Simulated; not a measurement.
# PdCoO2, B3LYP: a self-consistent calculation at fixed positions

Program: an electronic-structure code (development build), plane waves with its own PAW datasets. The cell is strained, with displaced atoms. It was generated, and needn't be a real material.

## Input

Lengths are in Å, energies in eV and positions fractional. Keys for the starting density, mixing and convergence are left out.

```yaml
crystal:
  lattice:
    - [1.436111, 2.529836, -0.013269]
    - [-1.457763, 2.542337, -0.013662]
    - [0.00804, -1.723297, 5.971456]
  atoms:
    - { symbol: Pd, position: [0.916163, 0.054573, 0.954633], spin: 1.0 }
    - { symbol: Co, position: [0.494064, 0.576684, 0.486447], spin: -3.0 }
    - { symbol: O, position: [0.141586, 0.188583, 0.328542] }
    - { symbol: O, position: [0.993903, 0.871063, 0.631998] }
kpoints:
  mp_grid: { grid: [4, 4, 2], shift: [0, 0, 0] }
magnetization:
  spin_polarized: true
scf:
  occupations: { method: fermi_dirac }
hamiltonian:
  pseudopotentials: { kind: paw }
  xc: b3lyp
basis:
  ecutwfc: 420
```

## Result

The hybrid ran on the mesh above. Its free energy and density were then corrected to a 7×7×3 mesh, by adding the change that a BLYP run showed between the two meshes.

- Free energy: -13253.4928 eV per cell, -3313.3732 eV per atom (its zero depends on the PAW datasets)
- Valence electrons: 47
- k-points at the start of the run: 20
- Spin: collinear
- Total spin moment of the cell: about -0.1 μB

Electrons near each atom are the smooth valence density's integral over a sphere (radii in Å: Pd 1.40, Co 1.39, O 0.95). The spheres may overlap, only waves up to 11 Å⁻¹ are summed, and the values aren't ionic charges. The spin moments are the program's own, from other spheres that don't overlap.

| Atom | Electrons | Spin moment, μB |
|---|---|---|
| Pd 1 | 17.22 | -0.10 |
| Co 2 | 18.23 | -0.01 |
| O 3 | 5.72 | 0.00 |
| O 4 | 5.91 | -0.01 |

Long-wave Fourier components of the smooth valence density, as its integral over the cell times exp(-iG·r), in electrons:

| h k l | d, Å | Re | Im |
|---|---|---|---|
| 0 0 1 | 5.962 | -6.52 | 2.33 |
| 0 0 2 | 2.981 | 19.2 | 7.70 |
| 1 1 -1 | 2.515 | 4.34 | 0.78 |
| 0 1 0 | 2.496 | 3.38 | 1.16 |
| 1 0 0 | 2.478 | 3.45 | 1.59 |
| 1 1 0 | 2.433 | 20.0 | -3.51 |
| 0 1 -1 | 2.432 | 19.7 | -12.4 |
| 1 0 -1 | 2.415 | 19.2 | 2.27 |
| 1 1 -2 | 2.216 | 12.1 | -4.14 |
| 0 1 1 | 2.192 | 11.2 | -4.04 |
| 1 0 1 | 2.180 | 10.2 | 9.11 |
| 0 1 -2 | 2.067 | -8.62 | 2.37 |
| 1 1 1 | 2.058 | -7.12 | 9.54 |
| 1 0 -2 | 2.057 | -5.39 | 3.79 |

This state isn't known to be the ground state. A hybrid can settle in a wrong state on a partly filled d or f shell, so these values are doubtful.
